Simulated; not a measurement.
# Hg4O4, HSE06: a self-consistent calculation at fixed positions

Program: an electronic-structure code (development build), plane waves with its own PAW datasets. The cell is strained, with displaced atoms. It was generated, and needn't be a real material.

## Input

Lengths are in Å, energies in eV and positions fractional. Keys for the starting density, mixing and convergence are left out.

```yaml
crystal:
  lattice:
    - [6.623738, 0.049589, 0.060396]
    - [0.0414, 5.436732, 0.017945]
    - [0.032165, 0.011448, 3.587064]
  atoms:
    - { symbol: Hg, position: [0.108906, 0.249091, 0.253173] }
    - { symbol: Hg, position: [0.39284, 0.737864, 0.732207] }
    - { symbol: Hg, position: [0.604258, 0.259114, 0.245998] }
    - { symbol: Hg, position: [0.88608, 0.759962, 0.767611] }
    - { symbol: O, position: [0.342788, 0.226856, 0.592947] }
    - { symbol: O, position: [0.143173, 0.729085, 0.090692] }
    - { symbol: O, position: [0.83872, 0.255574, 0.931695] }
    - { symbol: O, position: [0.639641, 0.756245, 0.40048] }
kpoints:
  mp_grid: { grid: [2, 2, 4], shift: [0, 0, 0] }
magnetization:
  spin_polarized: false
scf:
  occupations: { method: fermi_dirac, width: 0.0238 }
hamiltonian:
  pseudopotentials: { kind: paw }
  xc: hse06
basis:
  ecutwfc: 420
```

## Result

The hybrid ran on the mesh above. Its free energy and density were then corrected to a 3×4×5 mesh, by adding the change that a PBE run showed between the two meshes.

- Free energy: -57527.1335 eV per cell, -7190.8917 eV per atom (its zero depends on the PAW datasets)
- Valence electrons: 104
- k-points at the start of the run: 12
- Spin: not polarised

Electrons near each atom are the smooth valence density's integral over a sphere (radii in Å: Hg 1.40, O 0.95). The spheres may overlap, only waves up to 11 Å⁻¹ are summed, and the values aren't ionic charges.

| Atom | Electrons |
|---|---|
| Hg 1 | 18.64 |
| Hg 2 | 18.67 |
| Hg 3 | 18.78 |
| Hg 4 | 18.56 |
| O 5 | 5.62 |
| O 6 | 5.59 |
| O 7 | 5.66 |
| O 8 | 5.61 |

Long-wave Fourier components of the smooth valence density, as its integral over the cell times exp(-iG·r), in electrons:

| h k l | d, Å | Re | Im |
|---|---|---|---|
| 1 0 0 | 6.622 | -1.03 | 0.17 |
| 0 1 0 | 5.436 | -1.01 | -0.04 |
| 1 1 0 | 4.233 | 0.62 | 0.49 |
| 1 -1 0 | 4.171 | 2.05 | 0.85 |
| 0 0 1 | 3.587 | 0.57 | -0.94 |
| 2 0 0 | 3.311 | 5.09 | -0.40 |
| 1 0 1 | 3.178 | 10.8 | 2.75 |
| 1 0 -1 | 3.130 | 10.9 | 3.36 |
| 0 1 1 | 3.002 | -41.5 | 0.62 |
| 0 1 -1 | 2.985 | 39.0 | -1.29 |
| 2 1 0 | 2.847 | -30.7 | 1.92 |
| 2 -1 0 | 2.809 | 29.6 | 0.60 |
| 1 1 1 | 2.759 | 9.27 | 3.65 |
| 1 -1 1 | 2.728 | -10.8 | -1.15 |

This state isn't known to be the ground state.
